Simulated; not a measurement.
# KMgF3, a composed functional: a self-consistent calculation at fixed positions

Program: an electronic-structure code (development build), plane waves with its own PAW datasets. The cell is a known structure type with other elements put in, at an estimated volume, with no exact symmetry. It was generated, and needn't be a real material.

## Input

Lengths are in Å, energies in eV and positions fractional. Keys for the starting density, mixing and convergence are left out.

```yaml
crystal:
  lattice:
    - [3.98960921, 0.00014136, -0.00382285]
    - [0.00014136, 3.99023081, -0.00051833]
    - [-0.00382285, -0.00051833, 3.98203571]
  atoms:
    - { symbol: K, position: [0.503632, 0.453132, 0.530447] }
    - { symbol: Mg, position: [0.99498, 0.94457, 0.967113] }
    - { symbol: F, position: [0.458793, 0.995879, 0.017265] }
    - { symbol: F, position: [0.97523, 0.461898, 0.990063] }
    - { symbol: F, position: [0.981873, 0.988234, 0.5096] }
kpoints:
  mp_grid: { grid: [5, 5, 5], shift: [0.5, 0.0, 0.0] }
magnetization:
  spin_polarized: false
scf:
  occupations: { method: fermi_dirac }
  lower_state_search: "off"
hamiltonian:
  pseudopotentials: { kind: paw }
  xc: { exchange: { rpbe: 0.85, b88: 0.15 }, correlation: pbe }
basis:
  ecutwfc: 420
```

## Result

- Free energy: -5907.0339 eV per cell, -1181.4068 eV per atom (its zero depends on the PAW datasets)
- Energy extrapolated to zero smearing: -5907.0339 eV per cell
- Valence electrons: 40
- k-points at the start of the run: 63
- Spin: not polarised

Electrons near each atom are the smooth valence density's integral over a sphere (radii in Å: K 1.40, Mg 1.40, F 0.96). The spheres may overlap, only waves up to 11 Å⁻¹ are summed, and the values aren't ionic charges.

| Atom | Electrons |
|---|---|
| K 1 | 7.88 |
| Mg 2 | 10.10 |
| F 3 | 6.78 |
| F 4 | 6.78 |
| F 5 | 6.79 |

Long-wave Fourier components of the smooth valence density, as its integral over the cell times exp(-iG·r), in electrons:

| h k l | d, Å | Re | Im |
|---|---|---|---|
| 0 1 0 | 3.990 | 7.78 | 0.00 |
| 1 0 0 | 3.990 | 7.91 | 0.45 |
| 0 0 1 | 3.982 | 7.73 | 2.90 |
| 1 1 0 | 2.821 | 6.18 | 1.25 |
| 1 -1 0 | 2.821 | 5.89 | -4.25 |
| 1 0 -1 | 2.821 | 6.55 | -2.81 |
| 0 1 -1 | 2.819 | 5.76 | 2.24 |
| 0 1 1 | 2.818 | 5.46 | 2.04 |
| 1 0 1 | 2.816 | 5.93 | 0.69 |
| 1 1 -1 | 2.304 | -10.3 | -5.04 |
| 1 -1 -1 | 2.303 | -11.8 | -4.06 |
| 1 -1 1 | 2.301 | -10.9 | 0.73 |
| 1 1 1 | 2.300 | -11.8 | -0.26 |
| 0 2 0 | 1.995 | 18.4 | 7.98 |

This state isn't known to be the ground state.
